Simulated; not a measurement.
# B2Cu4Se8Mg2, a composed functional: a self-consistent calculation at fixed positions

Program: an electronic-structure code (development build), plane waves with its own PAW datasets. The cell is a crystal's, with a point defect. It was generated, and needn't be a real material.

## Input

Lengths are in Å, energies in eV and positions fractional. Keys for the starting density, mixing and convergence are left out.

```yaml
crystal:
  lattice:
    - [7.825886, 0.082933, 0.017976]
    - [0.070878, 6.78702, 0.070389]
    - [0.014708, 0.067385, 6.680077]
  atoms:
    - { symbol: B, position: [0.992753, 0.32953, 0.004817] }
    - { symbol: B, position: [0.493452, 0.684654, 0.506137] }
    - { symbol: Cu, position: [0.261583, 0.182822, 0.494222] }
    - { symbol: Cu, position: [0.238258, 0.820347, 0.988346] }
    - { symbol: Cu, position: [0.750767, 0.170017, 0.503696] }
    - { symbol: Se, position: [0.763969, 0.809573, 0.995758] }
    - { symbol: Mg, position: [0.005174, 0.630116, 0.506857] }
    - { symbol: Mg, position: [0.502987, 0.346224, 0.015532] }
    - { symbol: Se, position: [0.22653, 0.169003, 0.127267] }
    - { symbol: Se, position: [0.278669, 0.850977, 0.625425] }
    - { symbol: Se, position: [0.773037, 0.166469, 0.118663] }
    - { symbol: Se, position: [0.714834, 0.84479, 0.619244] }
    - { symbol: Se, position: [0.994203, 0.309433, 0.644836] }
    - { symbol: Se, position: [0.490231, 0.693776, 0.156139] }
    - { symbol: Cu, position: [0.005987, 0.636516, 0.117007] }
    - { symbol: Se, position: [0.511268, 0.371776, 0.612324] }
kpoints:
  mp_grid: { grid: [3, 3, 3], shift: [0.0, 0.5, 0.5] }
magnetization:
  spin_polarized: false
scf:
  occupations: { method: methfessel_paxton, width: 0.0337 }
  lower_state_search: "off"
hamiltonian:
  pseudopotentials: { kind: paw }
  xc: { exchange: r2scan, correlation: pbe }
basis:
  ecutwfc: 500
```

## Result

- Free energy: -74510.3890 eV per cell, -4656.8993 eV per atom (its zero depends on the PAW datasets)
- Energy extrapolated to zero smearing: -74510.3887 eV per cell
- Valence electrons: 230
- k-points at the start of the run: 14
- Spin: not polarised

Electrons near each atom are the smooth valence density's integral over a sphere (radii in Å: B 1.15, Cu 1.40, Se 1.40, Mg 1.40). The spheres may overlap, only waves up to 11 Å⁻¹ are summed, and the values aren't ionic charges.

| Atom | Electrons |
|---|---|
| B 1 | 2.37 |
| B 2 | 2.46 |
| Cu 3 | 18.50 |
| Cu 4 | 18.45 |
| Cu 5 | 18.59 |
| Se 6 | 14.97 |
| Mg 7 | 8.93 |
| Mg 8 | 8.96 |
| Se 9 | 15.10 |
| Se 10 | 15.14 |
| Se 11 | 15.08 |
| Se 12 | 15.10 |
| Se 13 | 15.17 |
| Se 14 | 15.07 |
| Cu 15 | 18.49 |
| Se 16 | 15.16 |

Long-wave Fourier components of the smooth valence density, as its integral over the cell times exp(-iG·r), in electrons:

| h k l | d, Å | Re | Im |
|---|---|---|---|
| 1 0 0 | 7.824 | 3.09 | -3.54 |
| 0 1 0 | 6.785 | 14.5 | -1.70 |
| 0 0 1 | 6.679 | -2.31 | -2.11 |
| 1 1 0 | 5.180 | 1.04 | 0.15 |
| 1 0 1 | 5.090 | 2.64 | -8.20 |
| 1 -1 0 | 5.074 | -8.60 | -3.29 |
| 1 0 -1 | 5.069 | 7.34 | -1.09 |
| 0 1 1 | 4.809 | -3.48 | 44.0 |
| 0 1 -1 | 4.712 | -5.44 | 36.7 |
| 1 1 1 | 4.130 | 11.9 | 6.81 |
| 1 -1 -1 | 4.065 | 1.02 | -7.12 |
| 1 1 -1 | 4.057 | 3.72 | -0.72 |
| 1 -1 1 | 4.016 | -1.75 | -8.21 |
| 2 0 0 | 3.912 | -34.8 | 0.30 |

This state isn't known to be the ground state.
